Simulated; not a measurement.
# Pr2O2Y2, B3LYP: a self-consistent calculation at fixed positions

Program: an electronic-structure code (development build), plane waves with its own PAW datasets. The cell is a known structure type with other elements put in, at an estimated volume. It was generated, and needn't be a real material.

## Input

Lengths are in Å, energies in eV and positions fractional. Keys for the starting density, mixing and convergence are left out.

```yaml
crystal:
  lattice:
    - [4.061711, 0.0, 0.0]
    - [0.0, 4.061711, 0.0]
    - [0.0, 0.0, 6.828007]
  atoms:
    - { symbol: Pr, position: [0.0, 0.5, 0.18], spin: 2.0 }
    - { symbol: Pr, position: [0.5, 0.0, 0.82], spin: -2.0 }
    - { symbol: O, position: [0.0, 0.0, 0.0] }
    - { symbol: O, position: [0.5, 0.5, 0.0] }
    - { symbol: "Y", position: [0.0, 0.5, 0.64] }
    - { symbol: "Y", position: [0.5, 0.0, 0.36] }
kpoints:
  mp_grid: { grid: [3, 3, 2], shift: [0, 0, 0] }
magnetization:
  spin_polarized: true
scf:
  occupations: { method: fermi_dirac }
hamiltonian:
  pseudopotentials: { kind: paw }
  xc: b3lyp
basis:
  ecutwfc: 420
```

## Result

The hybrid ran on the mesh above. Its free energy and density were then corrected to a 5×5×3 mesh, by adding the change that a BLYP run showed between the two meshes.

- Free energy: -22758.5335 eV per cell, -3793.0889 eV per atom (its zero depends on the PAW datasets)
- Valence electrons: 60
- Spin: collinear
- Total spin moment of the cell: about 0.3 μB

Electrons near each atom are the smooth valence density's integral over a sphere (radii in Å: Pr 1.40, O 0.95, Y 1.40). The spheres may overlap, only waves up to 11 Å⁻¹ are summed, and the values aren't ionic charges. The spin moments are the program's own, from other spheres that don't overlap.

| Atom | Electrons | Spin moment, μB |
|---|---|---|
| Pr 1 | 10.71 | 2.06 |
| Pr 2 | 10.71 | -2.01 |
| O 3 | 5.73 | 0.01 |
| O 4 | 5.73 | 0.00 |
| Y 5 | 9.13 | -0.06 |
| Y 6 | 9.13 | 0.15 |

Long-wave Fourier components of the smooth valence density, as its integral over the cell times exp(-iG·r), in electrons:

| h k l | d, Å | Re | Im |
|---|---|---|---|
| 0 0 1 | 6.828 | 8.52 | -0.01 |
| 0 1 1 | 3.491 | 0.00 | 2.97 |
| 0 1 -1 | 3.491 | 0.00 | -2.97 |
| 1 0 1 | 3.491 | -0.01 | -2.97 |
| 1 0 -1 | 3.491 | -0.01 | 2.97 |
| 0 0 2 | 3.414 | -0.61 | 0.01 |
| 1 1 0 | 2.872 | -11.6 | 0.00 |
| 1 -1 0 | 2.872 | -11.6 | 0.00 |
| 1 1 1 | 2.647 | 9.94 | 0.00 |
| 1 1 -1 | 2.647 | 9.94 | 0.00 |
| 1 -1 1 | 2.647 | 9.94 | -0.01 |
| 1 -1 -1 | 2.647 | 9.94 | 0.01 |
| 0 1 2 | 2.613 | 0.00 | 15.8 |
| 0 1 -2 | 2.613 | 0.00 | -15.8 |

A later search on this cell and these settings reached a lower state, so the state above isn't the ground state. A hybrid can settle in a wrong state on a partly filled d or f shell, so these values are doubtful.
